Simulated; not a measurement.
# Tb2Pd4Si4, PBE: a self-consistent calculation at fixed positions

Program: an electronic-structure code (development build), plane waves with its own PAW datasets. The cell matches entry 1539556 of the Crystallography Open Database, at 1.038 times its volume per atom.

## Input

Lengths are in Å, energies in eV and positions fractional. Keys for the starting density, mixing and convergence are left out.

```yaml
crystal:
  lattice:
    - [0.0, 0.0, 10.02359835]
    - [-4.11372526, 4.11372526, 0.0]
    - [2.05686263, 2.05686263, -5.01179917]
  atoms:
    - { symbol: Tb, position: [0.0, 0.0, 0.0], spin: 6.0 }
    - { symbol: Tb, position: [0.5, 0.5, 0.0], spin: -6.0 }
    - { symbol: Pd, position: [0.0, 0.75, 0.5], spin: 1.0 }
    - { symbol: Pd, position: [0.5, 0.25, 0.5], spin: -1.0 }
    - { symbol: Pd, position: [0.0, 0.25, 0.5], spin: 1.0 }
    - { symbol: Pd, position: [0.5, 0.75, 0.5], spin: -1.0 }
    - { symbol: Si, position: [0.383, 0.0, 0.0] }
    - { symbol: Si, position: [0.883, 0.5, 0.0] }
    - { symbol: Si, position: [0.117, 0.5, 0.0] }
    - { symbol: Si, position: [0.617, 0.0, 0.0] }
kpoints:
  mp_grid: { grid: [4, 3, 6], shift: [0.5, 0.0, 0.5] }
magnetization:
  spin_polarized: true
scf:
  occupations: { method: fermi_dirac, width: 0.021 }
hamiltonian:
  pseudopotentials: { kind: paw }
  xc: pbe
basis:
  ecutwfc: 420
```

## Result

- Free energy: -50331.2770 eV per cell, -5033.1277 eV per atom (its zero depends on the PAW datasets)
- Energy extrapolated to zero smearing: -50331.2707 eV per cell
- Valence electrons: 126
- k-points at the start of the run: 36 (the crystal's symmetry wasn't imposed)
- Spin: collinear
- Total spin moment of the cell: about 0.0 μB

Electrons near each atom are the smooth valence density's integral over a sphere (radii in Å: Tb 1.40, Pd 1.40, Si 1.40). The spheres may overlap, only waves up to 11 Å⁻¹ are summed, and the values aren't ionic charges. The spin moments are the program's own, from other spheres that don't overlap.

| Atom | Electrons | Spin moment, μB |
|---|---|---|
| Tb 1 | 16.70 | 5.90 |
| Tb 2 | 16.70 | -5.90 |
| Pd 3 | 17.58 | 0.00 |
| Pd 4 | 17.58 | 0.00 |
| Pd 5 | 17.58 | 0.00 |
| Pd 6 | 17.58 | 0.00 |
| Si 7 | 3.73 | 0.00 |
| Si 8 | 3.73 | 0.00 |
| Si 9 | 3.73 | 0.00 |
| Si 10 | 3.73 | 0.00 |

Long-wave Fourier components of the smooth valence density, as its integral over the cell times exp(-iG·r), in electrons:

| h k l | d, Å | Re | Im |
|---|---|---|---|
| 2 0 -1 | 5.012 | -29.1 | 0.00 |
| 1 1 0 | 3.806 | 21.5 | 0.00 |
| 1 -1 0 | 3.806 | 21.5 | 0.00 |
| 1 1 -1 | 3.806 | 21.5 | 0.00 |
| 1 -1 -1 | 3.806 | 21.5 | 0.00 |
| 0 0 1 | 2.909 | -19.1 | 0.00 |
| 0 2 0 | 2.909 | -19.1 | 0.00 |
| 3 1 -1 | 2.594 | 21.7 | 0.00 |
| 3 -1 -1 | 2.594 | 21.7 | 0.00 |
| 3 1 -2 | 2.594 | 21.7 | 0.00 |
| 3 -1 -2 | 2.594 | 21.7 | 0.00 |
| 2 0 0 | 2.516 | 59.5 | 0.00 |
| 2 2 -1 | 2.516 | 59.5 | 0.00 |
| 2 -2 -1 | 2.516 | 59.5 | 0.00 |

This state isn't known to be the ground state. An open f shell has many self-consistent states, and a run often ends in a higher one.
